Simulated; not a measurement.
# Au2Br6Cs2, a composed functional: a self-consistent calculation at fixed positions

Program: an electronic-structure code (development build), plane waves with its own PAW datasets. The cell is strained, with displaced atoms. It was generated, and needn't be a real material.

## Input

Lengths are in Å, energies in eV and positions fractional. Keys for the starting density, mixing and convergence are left out.

```yaml
crystal:
  lattice:
    - [-0.020472, 7.619751, -0.069766]
    - [7.779735, -0.020472, 0.015013]
    - [3.868692, 3.850476, -5.508619]
  atoms:
    - { symbol: Au, position: [0.976161, 0.987702, 0.019082] }
    - { symbol: Au, position: [0.499558, 0.507186, 0.003626] }
    - { symbol: Br, position: [0.215913, 0.259282, 0.976837] }
    - { symbol: Br, position: [0.217242, 0.775515, 0.014043] }
    - { symbol: Br, position: [0.812829, 0.807485, 0.993848] }
    - { symbol: Br, position: [0.757862, 0.217821, 0.01827] }
    - { symbol: Br, position: [0.728824, 0.701458, 0.580476] }
    - { symbol: Br, position: [0.290601, 0.30854, 0.431506] }
    - { symbol: Cs, position: [0.769115, 0.236068, 0.495418] }
    - { symbol: Cs, position: [0.248448, 0.731834, 0.517731] }
kpoints:
  mp_grid: { grid: [3, 3, 4], shift: [0.0, 0.0, 0.0] }
magnetization:
  spin_polarized: false
scf:
  occupations: { method: methfessel_paxton, width: 0.0173 }
  lower_state_search: "off"
hamiltonian:
  pseudopotentials: { kind: paw }
  xc: { exchange: r2scan, correlation: pbe }
total_charge: -2
basis:
  ecutwfc: 500
```

## Result

- Free energy: -54443.6955 eV per cell, -5444.3696 eV per atom (its zero depends on the PAW datasets)
- Energy extrapolated to zero smearing: -54443.6955 eV per cell
- Valence electrons: 100
- k-points at the start of the run: 19
- Spin: not polarised

Electrons near each atom are the smooth valence density's integral over a sphere (radii in Å: Au 1.40, Br 1.40, Cs 1.40). The spheres may overlap, only waves up to 11 Å⁻¹ are summed, and the values aren't ionic charges.

| Atom | Electrons |
|---|---|
| Au 1 | 18.59 |
| Au 2 | 18.09 |
| Br 3 | 6.26 |
| Br 4 | 6.31 |
| Br 5 | 7.01 |
| Br 6 | 6.33 |
| Br 7 | 6.35 |
| Br 8 | 6.33 |
| Cs 9 | 6.72 |
| Cs 10 | 6.72 |

Long-wave Fourier components of the smooth valence density, as its integral over the cell times exp(-iG·r), in electrons:

| h k l | d, Å | Re | Im |
|---|---|---|---|
| 0 1 0 | 6.356 | -0.31 | 1.85 |
| 0 1 1 | 6.333 | 1.98 | 0.06 |
| 1 0 1 | 6.311 | 2.59 | 1.14 |
| 1 0 0 | 6.203 | 3.30 | 2.33 |
| 0 0 1 | 5.481 | 32.4 | -1.55 |
| 1 -1 0 | 5.458 | 31.4 | 4.25 |
| 1 1 1 | 5.429 | 32.5 | 1.11 |
| 1 -1 1 | 3.898 | 30.1 | 0.50 |
| 0 2 1 | 3.890 | 29.6 | 2.54 |
| 1 1 2 | 3.877 | 30.7 | -0.55 |
| 1 1 0 | 3.837 | 30.4 | 6.66 |
| 1 -1 -1 | 3.837 | 28.8 | 1.54 |
| 2 0 1 | 3.809 | 29.8 | -0.25 |
| 1 -2 0 | 3.321 | -6.59 | -1.30 |

This state isn't known to be the ground state.
